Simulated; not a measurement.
# V2H, PBE: a self-consistent calculation at fixed positions

Program: an electronic-structure code (development build), plane waves with its own PAW datasets. The cell is strained, with displaced atoms. It was generated, and needn't be a real material.

## Input

Lengths are in Å, energies in eV and positions fractional. Keys for the starting density, mixing and convergence are left out.

```yaml
crystal:
  lattice:
    - [2.208321, 1.485529, 0.133092]
    - [2.217882, -1.499743, 0.056039]
    - [0.235969, -0.115387, -4.448651]
  atoms:
    - { symbol: V, position: [0.951703, 0.046512, 0.0173] }
    - { symbol: V, position: [0.459313, 0.524692, 0.49164] }
    - { symbol: H, position: [0.734769, 0.769728, 0.741294] }
kpoints:
  mp_grid: { grid: [7, 7, 4], shift: [0.5, 0.0, 0.0] }
magnetization:
  spin_polarized: false
scf:
  occupations: { method: fermi_dirac }
  lower_state_search: "off"
hamiltonian:
  pseudopotentials: { kind: paw }
  xc: pbe
basis:
  ecutwfc: 420
```

## Result

- Free energy: -5840.8912 eV per cell, -1946.9637 eV per atom (its zero depends on the PAW datasets)
- Energy extrapolated to zero smearing: -5840.8577 eV per cell
- Valence electrons: 27
- k-points at the start of the run: 99
- Spin: not polarised

Electrons near each atom are the smooth valence density's integral over a sphere (radii in Å: V 1.40, H 0.66). The spheres may overlap, only waves up to 11 Å⁻¹ are summed, and the values aren't ionic charges.

| Atom | Electrons |
|---|---|
| V 1 | 12.51 |
| V 2 | 12.56 |
| H 3 | 0.80 |

Long-wave Fourier components of the smooth valence density, as its integral over the cell times exp(-iG·r), in electrons:

| h k l | d, Å | Re | Im |
|---|---|---|---|
| 0 0 1 | 4.450 | -0.10 | -0.92 |
| 0 1 0 | 2.479 | -0.15 | -0.39 |
| 1 0 0 | 2.468 | -0.15 | 0.89 |
| 0 0 2 | 2.225 | 12.0 | -0.77 |
| 1 1 0 | 2.215 | 12.1 | 0.72 |
| 0 1 1 | 2.212 | 11.6 | -3.09 |
| 1 0 -1 | 2.193 | 12.4 | 3.81 |
| 1 0 1 | 2.125 | 11.2 | 2.93 |
| 0 1 -1 | 2.122 | 12.3 | -2.43 |
| 1 1 1 | 1.991 | 0.06 | -1.80 |
| 1 1 -1 | 1.975 | 0.00 | 0.84 |
| 0 1 2 | 1.698 | -0.57 | -2.32 |
| 1 0 -2 | 1.684 | -0.54 | 1.18 |
| 1 0 2 | 1.623 | 0.33 | -1.42 |

This state isn't known to be the ground state.
